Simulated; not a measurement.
# F6CaPb, r2SCAN: a self-consistent calculation at fixed positions

Program: an electronic-structure code (development build), plane waves with its own PAW datasets. The cell is a slab in vacuum. It was generated, and needn't be a real material.

## Input

Lengths are in Å, energies in eV and positions fractional. Keys for the starting density, mixing and convergence are left out.

```yaml
crystal:
  lattice:
    - [5.973797, 0.0, 0.0]
    - [2.916183, 5.078076, 0.0]
    - [0.0, 0.0, 20.81743299]
  atoms:
    - { symbol: F, position: [0.449998, 0.970865, 0.52640475] }
    - { symbol: F, position: [0.302985, 0.279507, 0.41244742] }
    - { symbol: F, position: [0.790937, 0.273073, 0.41174576] }
    - { symbol: F, position: [0.96989, 0.96475, 0.52634911] }
    - { symbol: F, position: [0.968743, 0.458148, 0.52758985] }
    - { symbol: F, position: [0.293098, 0.793468, 0.40831163] }
    - { symbol: Ca, position: [0.798793, 0.788269, 0.59168837] }
    - { symbol: Pb, position: [0.132011, 0.141492, 0.46688155] }
kpoints:
  mp_grid: { grid: [4, 4, 1], shift: [0.5, 0.0, 0.0] }
magnetization:
  spin_polarized: false
scf:
  occupations: { method: fermi_dirac, width: 0.1006 }
  lower_state_search: "off"
hamiltonian:
  pseudopotentials: { kind: paw }
  xc: r2scan
efield:
  axis: 3
  dipole_correction: true
basis:
  ecutwfc: 500
```

## Result

- Free energy: -18600.2815 eV per cell, -2325.0352 eV per atom (its zero depends on the PAW datasets)
- Energy extrapolated to zero smearing: -18600.2158 eV per cell
- Valence electrons: 66
- k-points at the start of the run: 8
- Spin: not polarised

Electrons near each atom are the smooth valence density's integral over a sphere (radii in Å: F 0.96, Ca 1.40, Pb 1.40). The spheres may overlap, only waves up to 11 Å⁻¹ are summed, and the values aren't ionic charges.

| Atom | Electrons |
|---|---|
| F 1 | 6.75 |
| F 2 | 6.68 |
| F 3 | 6.59 |
| F 4 | 6.72 |
| F 5 | 6.77 |
| F 6 | 6.58 |
| Ca 7 | 8.42 |
| Pb 8 | 12.23 |

Long-wave Fourier components of the smooth valence density, as its integral over the cell times exp(-iG·r), in electrons:

| h k l | d, Å | Re | Im |
|---|---|---|---|
| 0 0 1 | 20.817 | -60.0 | -5.49 |
| 0 0 2 | 10.409 | 44.3 | 9.06 |
| 0 0 3 | 6.939 | -24.1 | -9.03 |
| 0 0 4 | 5.204 | 5.50 | 5.04 |
| 1 0 0 | 5.180 | 13.9 | -6.28 |
| 1 1 0 | 5.118 | -7.63 | -12.6 |
| 0 1 0 | 5.078 | 14.6 | -6.51 |
| 1 0 1 | 5.027 | -22.3 | 8.35 |
| 1 0 -1 | 5.027 | -4.63 | 4.09 |
| 1 1 1 | 4.970 | 2.30 | 5.04 |
| 1 1 -1 | 4.970 | 12.4 | 19.7 |
| 0 1 1 | 4.933 | -22.9 | 7.38 |
| 0 1 -1 | 4.933 | -4.98 | 5.70 |
| 1 0 2 | 4.638 | 27.2 | -9.47 |

This state isn't known to be the ground state.
